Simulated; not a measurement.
# Ba2MnTeO6, PBE +U: a self-consistent calculation at fixed positions

Program: an electronic-structure code (development build), plane waves with its own PAW datasets. The cell matches entry 4003663 of the Crystallography Open Database, at 0.965 times its volume per atom.

## Input

Lengths are in Å, energies in eV and positions fractional. Keys for the starting density, mixing and convergence are left out.

```yaml
crystal:
  lattice:
    - [0.0, 4.05509953, 4.05509953]
    - [4.05509953, 0.0, 4.05509953]
    - [4.05509953, 4.05509953, 0.0]
  atoms:
    - { symbol: Ba, position: [0.25, 0.25, 0.25], spin: 0.6 }
    - { symbol: Ba, position: [0.75, 0.75, 0.75], spin: 0.6 }
    - { symbol: Mn, position: [0.0, 0.0, 0.0], spin: -1.0 }
    - { symbol: Te, position: [0.5, 0.5, 0.5], spin: 0.6 }
    - { symbol: O, position: [0.73545, 0.26455, 0.26455], spin: 0.6 }
    - { symbol: O, position: [0.26455, 0.73545, 0.26455], spin: 0.6 }
    - { symbol: O, position: [0.26455, 0.73545, 0.73545], spin: 0.6 }
    - { symbol: O, position: [0.73545, 0.26455, 0.73545], spin: 0.6 }
    - { symbol: O, position: [0.26455, 0.26455, 0.73545], spin: 0.6 }
    - { symbol: O, position: [0.73545, 0.73545, 0.26455], spin: 0.6 }
kpoints:
  mp_grid: { grid: [4, 4, 4], shift: [0.0, 0.0, 0.0] }
magnetization:
  spin_polarized: true
scf:
  occupations: { method: fermi_dirac }
hamiltonian:
  pseudopotentials: { kind: paw }
  xc: pbe
  hubbard:
    projectors: atomic
    sites:
      - { species: Mn, l: d, u_eff: 2.55 }
      - { species: O, l: p, u_eff: 4.55 }
basis:
  ecutwfc: 420
```

## Result

- Free energy: -26181.5260 eV per cell, -2618.1526 eV per atom (its zero depends on the PAW datasets)
- Valence electrons: 87
- Spin: collinear
- Total spin moment of the cell: about -5.0 μB

Electrons near each atom are the smooth valence density's integral over a sphere (radii in Å: Ba 1.40, Mn 1.40, Te 1.40, O 0.95). The spheres may overlap, only waves up to 11 Å⁻¹ are summed, and the values aren't ionic charges. The spin moments are the program's own, from other spheres that don't overlap.

| Atom | Electrons | Spin moment, μB |
|---|---|---|
| Ba 1 | 7.41 | 0.00 |
| Ba 2 | 7.41 | 0.00 |
| Mn 3 | 14.18 | -4.19 |
| Te 4 | 15.49 | -0.03 |
| O 5 | 5.83 | -0.03 |
| O 6 | 5.83 | -0.03 |
| O 7 | 5.83 | -0.03 |
| O 8 | 5.83 | -0.03 |
| O 9 | 5.83 | -0.03 |
| O 10 | 5.83 | -0.03 |

Long-wave Fourier components of the smooth valence density, as its integral over the cell times exp(-iG·r), in electrons:

| h k l | d, Å | Re | Im |
|---|---|---|---|
| 0 0 1 | 4.682 | -2.60 | 0.00 |
| 0 1 0 | 4.682 | -2.60 | 0.00 |
| 1 0 0 | 4.682 | -2.60 | 0.00 |
| 1 1 1 | 4.682 | -2.60 | 0.00 |
| 0 1 1 | 4.055 | 23.1 | 0.00 |
| 1 0 1 | 4.055 | 23.1 | 0.00 |
| 1 1 0 | 4.055 | 23.1 | 0.00 |
| 0 1 -1 | 2.867 | 16.5 | 0.00 |
| 1 0 -1 | 2.867 | 16.5 | 0.00 |
| 1 1 2 | 2.867 | 16.5 | 0.00 |
| 1 2 1 | 2.867 | 16.5 | 0.00 |
| 1 -1 0 | 2.867 | 16.5 | 0.00 |
| 2 1 1 | 2.867 | 16.5 | 0.00 |
| 0 1 2 | 2.445 | 2.14 | 0.00 |

This state isn't known to be the ground state.
